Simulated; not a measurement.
# Cs2Tm2Pt2TeSe5, r2SCAN: a self-consistent calculation at fixed positions

Program: an electronic-structure code (development build), plane waves with its own PAW datasets. The cell is a crystal's, with a point defect. It was generated, and needn't be a real material.

## Input

Lengths are in Å, energies in eV and positions fractional. Keys for the starting density, mixing and convergence are left out.

```yaml
crystal:
  lattice:
    - [4.192809, 0.023736, -0.026538]
    - [2.05235, -7.805774, 0.003797]
    - [0.068209, 0.023633, -10.808101]
  atoms:
    - { symbol: Cs, position: [0.73333, 0.508228, 0.74137] }
    - { symbol: Cs, position: [0.218785, 0.503881, 0.255761] }
    - { symbol: Tm, position: [0.996143, 0.011552, 0.994659] }
    - { symbol: Tm, position: [0.001434, 0.011553, 0.499701] }
    - { symbol: Pt, position: [0.469119, 0.070147, 0.753095] }
    - { symbol: Pt, position: [0.538918, 0.920723, 0.251418] }
    - { symbol: Te, position: [0.061279, 0.86356, 0.764553] }
    - { symbol: Se, position: [0.946936, 0.118023, 0.246598] }
    - { symbol: Se, position: [0.397269, 0.257139, 0.961878] }
    - { symbol: Se, position: [0.63066, 0.753787, 0.46774] }
    - { symbol: Se, position: [0.658484, 0.751583, 0.037548] }
    - { symbol: Se, position: [0.372986, 0.232002, 0.537073] }
kpoints:
  mp_grid: { grid: [5, 3, 2], shift: [0.5, 0.0, 0.0] }
magnetization:
  spin_polarized: false
scf:
  occupations: { method: fermi_dirac }
  lower_state_search: standard
hamiltonian:
  pseudopotentials: { kind: paw }
  xc: r2scan
basis:
  ecutwfc: 500
```

## Result

- Free energy: -96687.9574 eV per cell, -8057.3298 eV per atom (its zero depends on the PAW datasets)
- Energy extrapolated to zero smearing: -96687.5886 eV per cell
- Valence electrons: 196
- k-points at the start of the run: 16
- Spin: not polarised

Electrons near each atom are the smooth valence density's integral over a sphere (radii in Å: Cs 1.40, Tm 1.40, Pt 1.40, Te 1.40, Se 1.40). The spheres may overlap, only waves up to 11 Å⁻¹ are summed, and the values aren't ionic charges.

| Atom | Electrons |
|---|---|
| Cs 1 | 6.70 |
| Cs 2 | 6.69 |
| Tm 3 | 20.87 |
| Tm 4 | 20.84 |
| Pt 5 | 16.88 |
| Pt 6 | 16.79 |
| Te 7 | 14.27 |
| Se 8 | 15.03 |
| Se 9 | 15.00 |
| Se 10 | 14.99 |
| Se 11 | 14.97 |
| Se 12 | 15.10 |

Long-wave Fourier components of the smooth valence density, as its integral over the cell times exp(-iG·r), in electrons:

| h k l | d, Å | Re | Im |
|---|---|---|---|
| 0 0 1 | 10.807 | 1.03 | 0.91 |
| 0 1 0 | 7.817 | 79.5 | -0.69 |
| 0 1 -1 | 6.347 | -7.79 | 0.75 |
| 0 1 1 | 6.321 | 6.55 | -0.06 |
| 0 0 2 | 5.404 | 20.7 | 3.20 |
| 0 1 -2 | 4.454 | 7.02 | -5.96 |
| 0 1 2 | 4.436 | 5.31 | -1.15 |
| 1 0 0 | 4.061 | -1.65 | 4.02 |
| 1 1 0 | 4.038 | -6.15 | 0.81 |
| 0 2 0 | 3.909 | 9.35 | -7.04 |
| 1 0 1 | 3.818 | 15.0 | -0.58 |
| 1 1 1 | 3.796 | -12.4 | 5.78 |
| 1 0 -1 | 3.785 | -11.7 | 6.11 |
| 1 1 -1 | 3.769 | 17.9 | 4.83 |

This state isn't known to be the ground state.
